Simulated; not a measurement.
# O6Ga2Zn2, BLYP with spin-orbit coupling: a self-consistent calculation at fixed positions

Program: an electronic-structure code (development build), plane waves with its own PAW datasets. The cell is a known structure type with other elements put in, at an estimated volume. It was generated, and needn't be a real material.

## Input

Lengths are in Å, energies in eV and positions fractional. Keys for the starting density, mixing and convergence are left out.

```yaml
crystal:
  lattice:
    - [1.572256, 2.723224, 0.0]
    - [-1.572256, 2.723224, 0.0]
    - [0.0, 0.0, 11.437094]
  atoms:
    - { symbol: O, position: [0.3333, 0.3334, 0.0861] }
    - { symbol: O, position: [0.6666, 0.6667, 0.5861] }
    - { symbol: O, position: [0.3333, 0.3334, 0.4139] }
    - { symbol: O, position: [0.6667, 0.6667, 0.9139] }
    - { symbol: O, position: [0.0, 0.0, 0.25] }
    - { symbol: O, position: [0.0, 0.0, 0.75] }
    - { symbol: Ga, position: [0.3333, 0.3334, 0.25] }
    - { symbol: Ga, position: [0.6666, 0.6667, 0.75] }
    - { symbol: Zn, position: [0.0, 0.0, 0.0] }
    - { symbol: Zn, position: [0.0, 0.0, 0.5] }
kpoints:
  mp_grid: { grid: [7, 7, 2], shift: [0.0, 0.0, 0.0] }
magnetization:
  noncollinear: true
  spin_orbit: true
scf:
  occupations: { method: fermi_dirac }
hamiltonian:
  pseudopotentials: { kind: paw_fr }
  xc: blyp
basis:
  ecutwfc: 420
```

## Result

- Free energy: -17655.6851 eV per cell, -1765.5685 eV per atom (its zero depends on the PAW datasets)
- Energy extrapolated to zero smearing: -17655.5126 eV per cell
- Valence electrons: 86
- k-points at the start of the run: 50
- Spin: spinor wavefunctions, with every site's spin moment under 0.01 μB

Electrons near each atom are the smooth valence density's integral over a sphere (radii in Å: O 0.95, Ga 1.40, Zn 1.40). The spheres may overlap, only waves up to 11 Å⁻¹ are summed, and the values aren't ionic charges.

| Atom | Electrons |
|---|---|
| O 1 | 5.71 |
| O 2 | 5.71 |
| O 3 | 5.71 |
| O 4 | 5.71 |
| O 5 | 5.90 |
| O 6 | 5.90 |
| Ga 7 | 13.95 |
| Ga 8 | 13.95 |
| Zn 9 | 11.73 |
| Zn 10 | 11.74 |

Long-wave Fourier components of the smooth valence density, as its integral over the cell times exp(-iG·r), in electrons:

| h k l | d, Å | Re | Im |
|---|---|---|---|
| 0 0 2 | 5.718 | -2.22 | 0.00 |
| 0 0 4 | 2.859 | 32.8 | 0.00 |
| 0 1 0 | 2.723 | 7.50 | 0.01 |
| 1 0 0 | 2.723 | 7.51 | 0.00 |
| 1 1 0 | 2.723 | 7.51 | 0.00 |
| 0 1 1 | 2.649 | -22.0 | 0.01 |
| 0 1 -1 | 2.649 | 22.0 | -0.01 |
| 1 0 1 | 2.649 | -22.0 | 0.00 |
| 1 0 -1 | 2.649 | 22.0 | 0.01 |
| 1 1 1 | 2.649 | 22.0 | 0.00 |
| 1 1 -1 | 2.649 | -22.0 | 0.00 |
| 0 1 2 | 2.459 | 11.5 | 0.00 |
| 0 1 -2 | 2.459 | 11.5 | 0.00 |
| 1 0 2 | 2.459 | 11.5 | 0.00 |

A later search on this cell and these settings reached a state 6.8 meV per atom lower, so the state above isn't the ground state.
